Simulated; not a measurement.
# Zn2Ti4O8, RPBE: a self-consistent calculation at fixed positions

Program: an electronic-structure code (development build), plane waves with its own PAW datasets. The cell is a known structure type with other elements put in, at an estimated volume. It was generated, and needn't be a real material.

## Input

Lengths are in Å, energies in eV and positions fractional. Keys for the starting density, mixing and convergence are left out.

```yaml
crystal:
  lattice:
    - [0.0, 4.3438684, 4.3438684]
    - [4.3438684, 0.0, 4.3438684]
    - [4.3438684, 4.3438684, 0.0]
  atoms:
    - { symbol: Zn, position: [0.125, 0.125, 0.125] }
    - { symbol: Zn, position: [0.875, 0.875, 0.875] }
    - { symbol: Ti, position: [0.5, 0.5, 0.5] }
    - { symbol: Ti, position: [0.0, 0.5, 0.5] }
    - { symbol: Ti, position: [0.5, 0.5, 0.0] }
    - { symbol: Ti, position: [0.5, 0.0, 0.5] }
    - { symbol: O, position: [0.265, 0.265, 0.265] }
    - { symbol: O, position: [0.295, 0.735, 0.735] }
    - { symbol: O, position: [0.265, 0.265, 0.705] }
    - { symbol: O, position: [0.735, 0.295, 0.735] }
    - { symbol: O, position: [0.705, 0.265, 0.265] }
    - { symbol: O, position: [0.735, 0.735, 0.735] }
    - { symbol: O, position: [0.265, 0.705, 0.265] }
    - { symbol: O, position: [0.735, 0.735, 0.295] }
kpoints:
  mp_grid: { grid: [4, 4, 4], shift: [0.0, 0.0, 0.0] }
magnetization:
  spin_polarized: false
scf:
  occupations: { method: gaussian, width: 0.0135 }
  lower_state_search: "off"
hamiltonian:
  pseudopotentials: { kind: paw }
  xc: rpbe
basis:
  ecutwfc: 420
```

## Result

- Free energy: -21232.2454 eV per cell, -1516.5890 eV per atom (its zero depends on the PAW datasets)
- Energy extrapolated to zero smearing: -21232.2440 eV per cell
- Valence electrons: 120
- k-points at the start of the run: 8
- Spin: not polarised

Electrons near each atom are the smooth valence density's integral over a sphere (radii in Å: Zn 1.40, Ti 1.40, O 0.95). The spheres may overlap, only waves up to 11 Å⁻¹ are summed, and the values aren't ionic charges.

| Atom | Electrons |
|---|---|
| Zn 1 | 11.22 |
| Zn 2 | 11.22 |
| Ti 3 | 11.51 |
| Ti 4 | 11.51 |
| Ti 5 | 11.51 |
| Ti 6 | 11.51 |
| O 7 | 5.74 |
| O 8 | 5.74 |
| O 9 | 5.74 |
| O 10 | 5.74 |
| O 11 | 5.74 |
| O 12 | 5.74 |
| O 13 | 5.74 |
| O 14 | 5.74 |

Long-wave Fourier components of the smooth valence density, as its integral over the cell times exp(-iG·r), in electrons:

| h k l | d, Å | Re | Im |
|---|---|---|---|
| 0 0 1 | 5.016 | -11.0 | 0.00 |
| 0 1 0 | 5.016 | -11.0 | 0.00 |
| 1 0 0 | 5.016 | -11.0 | 0.00 |
| 1 1 1 | 5.016 | 11.0 | 0.00 |
| 1 2 1 | 3.072 | -18.2 | 0.00 |
| 2 1 1 | 3.072 | -18.2 | 0.00 |
| 0 1 -1 | 3.072 | 18.2 | 0.00 |
| 1 0 -1 | 3.072 | 18.2 | 0.00 |
| 1 1 2 | 3.072 | -18.2 | 0.00 |
| 1 -1 0 | 3.072 | 18.2 | 0.00 |
| 1 1 -1 | 2.619 | 22.4 | 0.00 |
| 1 2 0 | 2.619 | -22.4 | 0.00 |
| 1 2 2 | 2.619 | -22.4 | 0.00 |
| 2 1 0 | 2.619 | -22.4 | 0.00 |

This state isn't known to be the ground state.
